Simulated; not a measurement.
# N8Ge6, a composed functional: a self-consistent calculation at fixed positions

Program: an electronic-structure code (development build), plane waves with its own PAW datasets. The cell is a slab in vacuum. It was generated, and needn't be a real material.

## Input

Lengths are in Å, energies in eV and positions fractional. Keys for the starting density, mixing and convergence are left out.

```yaml
crystal:
  lattice:
    - [6.042356, 0.0, 0.0]
    - [-1.994162, 5.597395, 0.0]
    - [0.0, 0.0, 21.13064583]
  atoms:
    - { symbol: "N", position: [0.403139, 0.356557, 0.55905303] }
    - { symbol: "N", position: [0.541977, 0.581328, 0.42889209] }
    - { symbol: "N", position: [0.631716, 0.12422, 0.4179932] }
    - { symbol: "N", position: [0.877488, 0.27501, 0.54218567] }
    - { symbol: "N", position: [0.047527, 0.597667, 0.42042471] }
    - { symbol: "N", position: [0.126293, 0.115434, 0.44057394] }
    - { symbol: "N", position: [0.855024, 0.769235, 0.5402764] }
    - { symbol: "N", position: [0.385446, 0.837775, 0.52301113] }
    - { symbol: Ge, position: [0.41444, 0.294664, 0.40225936] }
    - { symbol: Ge, position: [0.919028, 0.274431, 0.46096142] }
    - { symbol: Ge, position: [0.545265, 0.135396, 0.57108786] }
    - { symbol: Ge, position: [0.553672, 0.636284, 0.51212909] }
    - { symbol: Ge, position: [0.108674, 0.8477, 0.48805542] }
    - { symbol: Ge, position: [0.11588, 0.310878, 0.59774064] }
kpoints:
  mp_grid: { grid: [3, 3, 1], shift: [0.5, 0.5, 0.0] }
magnetization:
  spin_polarized: false
scf:
  occupations: { method: fermi_dirac }
  lower_state_search: "off"
hamiltonian:
  pseudopotentials: { kind: paw }
  xc:
    exchange: { pbe: { weight: 1.0, kappa: 0.859, mu: 0.2684 } }
    correlation: pbe
efield:
  axis: 3
  dipole_correction: true
basis:
  ecutwfc: 420
```

## Result

- Free energy: -28997.4050 eV per cell, -2071.2432 eV per atom (its zero depends on the PAW datasets)
- Energy extrapolated to zero smearing: -28997.2624 eV per cell
- Valence electrons: 124
- k-points at the start of the run: 5
- Spin: not polarised

Electrons near each atom are the smooth valence density's integral over a sphere (radii in Å: N 1.02, Ge 1.40). The spheres may overlap, only waves up to 11 Å⁻¹ are summed, and the values aren't ionic charges.

| Atom | Electrons |
|---|---|
| N 1 | 5.10 |
| N 2 | 4.97 |
| N 3 | 4.68 |
| N 4 | 5.13 |
| N 5 | 4.53 |
| N 6 | 5.04 |
| N 7 | 4.90 |
| N 8 | 5.00 |
| Ge 9 | 13.80 |
| Ge 10 | 14.20 |
| Ge 11 | 13.41 |
| Ge 12 | 14.37 |
| Ge 13 | 14.05 |
| Ge 14 | 13.39 |

Long-wave Fourier components of the smooth valence density, as its integral over the cell times exp(-iG·r), in electrons:

| h k l | d, Å | Re | Im |
|---|---|---|---|
| 0 0 1 | 21.131 | -113 | -1.13 |
| 0 0 2 | 10.565 | 84.1 | 1.78 |
| 0 0 3 | 7.043 | -46.8 | -1.58 |
| 1 0 0 | 5.692 | -5.27 | -7.31 |
| 0 1 0 | 5.597 | -4.34 | -25.8 |
| 1 0 1 | 5.496 | 4.33 | 7.36 |
| 1 0 -1 | 5.496 | 3.84 | 3.40 |
| 0 1 1 | 5.411 | 4.57 | 21.9 |
| 0 1 -1 | 5.411 | 1.90 | 18.1 |
| 0 0 4 | 5.283 | 12.3 | 0.47 |
| 1 0 2 | 5.011 | -0.85 | -1.51 |
| 1 0 -2 | 5.011 | -0.92 | 0.44 |
| 0 1 2 | 4.946 | -2.30 | -8.16 |
| 0 1 -2 | 4.946 | 1.38 | -1.55 |

This state isn't known to be the ground state.
